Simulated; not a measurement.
# Zr4Cu2S8, r2SCAN: a self-consistent calculation at fixed positions

Program: an electronic-structure code (development build), plane waves with its own PAW datasets. The cell is a slab in vacuum. It was generated, and needn't be a real material.

## Input

Lengths are in Å, energies in eV and positions fractional. Keys for the starting density, mixing and convergence are left out.

```yaml
crystal:
  lattice:
    - [7.539317, 0.0, 0.0]
    - [-3.595163, -6.530068, 0.0]
    - [0.0, 0.0, 21.63828927]
  atoms:
    - { symbol: Zr, position: [0.596182, 0.950551, 0.6060993] }
    - { symbol: Zr, position: [0.100927, 0.425519, 0.60717782] }
    - { symbol: Zr, position: [0.251086, 0.74581, 0.47154602] }
    - { symbol: Zr, position: [0.086764, 0.923161, 0.59702639] }
    - { symbol: Cu, position: [0.904512, 0.092063, 0.42626472] }
    - { symbol: Cu, position: [0.586382, 0.441511, 0.50587301] }
    - { symbol: S, position: [0.902483, 0.588767, 0.54014247] }
    - { symbol: S, position: [0.07607, 0.410923, 0.39563954] }
    - { symbol: S, position: [0.603244, 0.422577, 0.40058474] }
    - { symbol: S, position: [0.08182, 0.922509, 0.39547983] }
    - { symbol: S, position: [0.42934, 0.093609, 0.54325522] }
    - { symbol: S, position: [0.585838, 0.927738, 0.39282218] }
    - { symbol: S, position: [0.422982, 0.605757, 0.53492593] }
    - { symbol: S, position: [0.903523, 0.086056, 0.53103778] }
kpoints:
  mp_grid: { grid: [3, 3, 1], shift: [0.5, 0.5, 0.0] }
magnetization:
  spin_polarized: false
scf:
  occupations: { method: fermi_dirac }
  lower_state_search: "off"
hamiltonian:
  pseudopotentials: { kind: paw }
  xc: r2scan
efield:
  axis: 3
  dipole_correction: true
basis:
  ecutwfc: 500
```

## Result

- Free energy: -37290.3163 eV per cell, -2663.5940 eV per atom (its zero depends on the PAW datasets)
- Energy extrapolated to zero smearing: -37290.0091 eV per cell
- Valence electrons: 134
- k-points at the start of the run: 5
- Spin: not polarised

Electrons near each atom are the smooth valence density's integral over a sphere (radii in Å: Zr 1.40, Cu 1.40, S 1.32). The spheres may overlap, only waves up to 11 Å⁻¹ are summed, and the values aren't ionic charges.

| Atom | Electrons |
|---|---|
| Zr 1 | 9.86 |
| Zr 2 | 9.72 |
| Zr 3 | 9.79 |
| Zr 4 | 9.86 |
| Cu 5 | 18.79 |
| Cu 6 | 18.76 |
| S 7 | 5.44 |
| S 8 | 5.12 |
| S 9 | 4.90 |
| S 10 | 5.04 |
| S 11 | 5.48 |
| S 12 | 5.08 |
| S 13 | 5.51 |
| S 14 | 5.38 |

Long-wave Fourier components of the smooth valence density, as its integral over the cell times exp(-iG·r), in electrons:

| h k l | d, Å | Re | Im |
|---|---|---|---|
| 0 0 1 | 21.638 | -117 | 2.47 |
| 0 0 2 | 10.819 | 74.9 | -3.06 |
| 0 0 3 | 7.213 | -26.7 | 1.75 |
| 1 0 0 | 6.604 | 7.60 | 5.93 |
| 0 1 0 | 6.530 | 8.02 | -3.04 |
| 1 -1 0 | 6.454 | 1.47 | 10.9 |
| 1 0 1 | 6.317 | 1.48 | -8.92 |
| 1 0 -1 | 6.317 | -10.1 | -3.08 |
| 0 1 1 | 6.252 | -8.81 | 0.69 |
| 0 1 -1 | 6.252 | -0.09 | 4.87 |
| 1 -1 1 | 6.184 | 0.20 | -11.4 |
| 1 -1 -1 | 6.184 | -5.44 | -2.57 |
| 1 0 2 | 5.637 | -13.3 | 12.1 |
| 1 0 -2 | 5.637 | 5.02 | -0.25 |

This state isn't known to be the ground state.
